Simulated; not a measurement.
# ScBr6, BLYP: a self-consistent calculation at fixed positions

Program: an electronic-structure code (development build), plane waves with its own PAW datasets. The system is an isolated atom, molecule or cluster in a periodic box.

## Input

Lengths are in Å, energies in eV and positions fractional. Keys for the starting density, mixing and convergence are left out.

```yaml
crystal:
  lattice:
    - [16.109791, 0.0, 0.0]
    - [0.0, 16.611605, 0.0]
    - [0.0, 0.0, 17.418134]
  atoms:
    - { symbol: Sc, position: [0.49991183, 0.500024, 0.500512343] }
    - { symbol: Br, position: [0.613103565, 0.639987905, 0.459699077] }
    - { symbol: Br, position: [0.371226348, 0.615949341, 0.560121263] }
    - { symbol: Br, position: [0.38966318, 0.360012095, 0.540164037] }
    - { symbol: Br, position: [0.628773652, 0.385806744, 0.441280701] }
    - { symbol: Br, position: [0.579073422, 0.491956071, 0.656657884] }
    - { symbol: Br, position: [0.422705061, 0.505597195, 0.343342116] }
kpoints:
  mp_grid: { grid: [1, 1, 1], shift: [0.0, 0.0, 0.0] }
magnetization:
  spin_polarized: false
scf:
  occupations: { method: fermi_dirac }
  lower_state_search: "off"
hamiltonian:
  pseudopotentials: { kind: paw }
  xc: blyp
basis:
  ecutwfc: 420
```

## Result

- Free energy: -18914.1211 eV per cell, -2702.0173 eV per atom (its zero depends on the PAW datasets)
- Energy extrapolated to zero smearing: -18913.7649 eV per cell
- Valence electrons: 53
- k-points at the start of the run: 1
- Spin: not polarised

Electrons near each atom are the smooth valence density's integral over a sphere (radii in Å: Sc 1.40, Br 1.40). The spheres may overlap, only waves up to 11 Å⁻¹ are summed, and the values aren't ionic charges.

| Atom | Electrons |
|---|---|
| Sc 1 | 9.02 |
| Br 2 | 5.82 |
| Br 3 | 5.82 |
| Br 4 | 5.82 |
| Br 5 | 5.82 |
| Br 6 | 5.82 |
| Br 7 | 5.82 |

Long-wave Fourier components of the smooth valence density, as its integral over the cell times exp(-iG·r), in electrons:

| h k l | d, Å | Re | Im |
|---|---|---|---|
| 0 0 1 | 17.418 | -44.1 | 0.08 |
| 0 1 0 | 16.612 | -43.1 | -0.05 |
| 1 0 0 | 16.110 | -42.3 | 0.15 |
| 0 1 1 | 12.021 | 34.9 | -0.03 |
| 0 1 -1 | 12.021 | 35.2 | 0.07 |
| 1 0 1 | 11.827 | 35.4 | -0.18 |
| 1 0 -1 | 11.827 | 34.5 | -0.07 |
| 1 1 0 | 11.565 | 35.1 | -0.04 |
| 1 -1 0 | 11.565 | 35.1 | -0.25 |
| 1 1 1 | 9.634 | -27.1 | 0.17 |
| 1 1 -1 | 9.634 | -29.2 | -0.08 |
| 1 -1 1 | 9.634 | -27.4 | 0.12 |
| 1 -1 -1 | 9.634 | -30.1 | 0.27 |
| 0 0 2 | 8.709 | 25.2 | -0.14 |

This state isn't known to be the ground state.
